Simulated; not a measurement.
# Cl12Pd2Os2, r2SCAN: a self-consistent calculation at fixed positions

Program: an electronic-structure code (development build), plane waves with its own PAW datasets. The cell is a known structure type with other elements put in, at an estimated volume. It was generated, and needn't be a real material.

## Input

Lengths are in Å, energies in eV and positions fractional. Keys for the starting density, mixing and convergence are left out.

```yaml
crystal:
  lattice:
    - [6.634438, 0.0, 0.0]
    - [0.0, 10.565247, 0.0]
    - [-0.926472, 0.0, 5.784137]
  atoms:
    - { symbol: Cl, position: [0.982, 0.375, 0.792] }
    - { symbol: Cl, position: [0.018, 0.875, 0.208] }
    - { symbol: Cl, position: [0.484, 0.091, 0.23] }
    - { symbol: Cl, position: [0.516, 0.591, 0.77] }
    - { symbol: Cl, position: [0.672, 0.467, 0.309] }
    - { symbol: Cl, position: [0.328, 0.967, 0.691] }
    - { symbol: Pd, position: [0.191, 0.25, 0.007] }
    - { symbol: Pd, position: [0.809, 0.75, 0.993] }
    - { symbol: Cl, position: [0.457, 0.269, 0.691] }
    - { symbol: Cl, position: [0.543, 0.769, 0.309] }
    - { symbol: Cl, position: [0.808, 0.045, 0.694] }
    - { symbol: Cl, position: [0.192, 0.545, 0.306] }
    - { symbol: Os, position: [0.522, 0.093, 0.595] }
    - { symbol: Os, position: [0.478, 0.593, 0.405] }
    - { symbol: Cl, position: [0.993, 0.211, 0.266] }
    - { symbol: Cl, position: [0.007, 0.711, 0.734] }
kpoints:
  mp_grid: { grid: [3, 2, 3], shift: [0.5, 0.5, 0.0] }
magnetization:
  spin_polarized: false
scf:
  occupations: { method: fermi_dirac, width: 0.0339 }
  lower_state_search: "off"
hamiltonian:
  pseudopotentials: { kind: paw }
  xc: r2scan
basis:
  ecutwfc: 500
```

## Result

- Free energy: -49769.2513 eV per cell, -3110.5782 eV per atom (its zero depends on the PAW datasets)
- Energy extrapolated to zero smearing: -49769.2513 eV per cell
- Valence electrons: 152
- k-points at the start of the run: 5
- Spin: not polarised

Electrons near each atom are the smooth valence density's integral over a sphere (radii in Å: Cl 1.28, Pd 1.40, Os 1.40). The spheres may overlap, only waves up to 11 Å⁻¹ are summed, and the values aren't ionic charges.

| Atom | Electrons |
|---|---|
| Cl 1 | 6.27 |
| Cl 2 | 6.27 |
| Cl 3 | 6.40 |
| Cl 4 | 6.40 |
| Cl 5 | 6.55 |
| Cl 6 | 6.55 |
| Pd 7 | 17.32 |
| Pd 8 | 17.32 |
| Cl 9 | 6.55 |
| Cl 10 | 6.55 |
| Cl 11 | 6.60 |
| Cl 12 | 6.60 |
| Os 13 | 16.17 |
| Os 14 | 16.17 |
| Cl 15 | 6.25 |
| Cl 16 | 6.25 |

Long-wave Fourier components of the smooth valence density, as its integral over the cell times exp(-iG·r), in electrons:

| h k l | d, Å | Re | Im |
|---|---|---|---|
| 1 0 0 | 6.551 | -16.0 | 0.00 |
| 0 0 1 | 5.784 | 0.46 | 0.00 |
| 1 1 0 | 5.567 | -24.2 | 2.02 |
| 1 -1 0 | 5.567 | 24.2 | 2.02 |
| 0 2 0 | 5.283 | -17.3 | -26.6 |
| 0 1 1 | 5.074 | 8.32 | 11.0 |
| 0 1 -1 | 5.074 | -8.32 | -11.0 |
| 1 0 -1 | 4.722 | 38.4 | 0.00 |
| 1 1 -1 | 4.311 | -16.2 | 9.49 |
| 1 -1 -1 | 4.311 | 16.2 | 9.49 |
| 1 2 0 | 4.112 | -23.9 | 28.9 |
| 1 -2 0 | 4.112 | -23.9 | -28.9 |
| 1 0 1 | 4.031 | 30.1 | 0.00 |
| 0 2 1 | 3.901 | -35.6 | 18.3 |

This state isn't known to be the ground state.
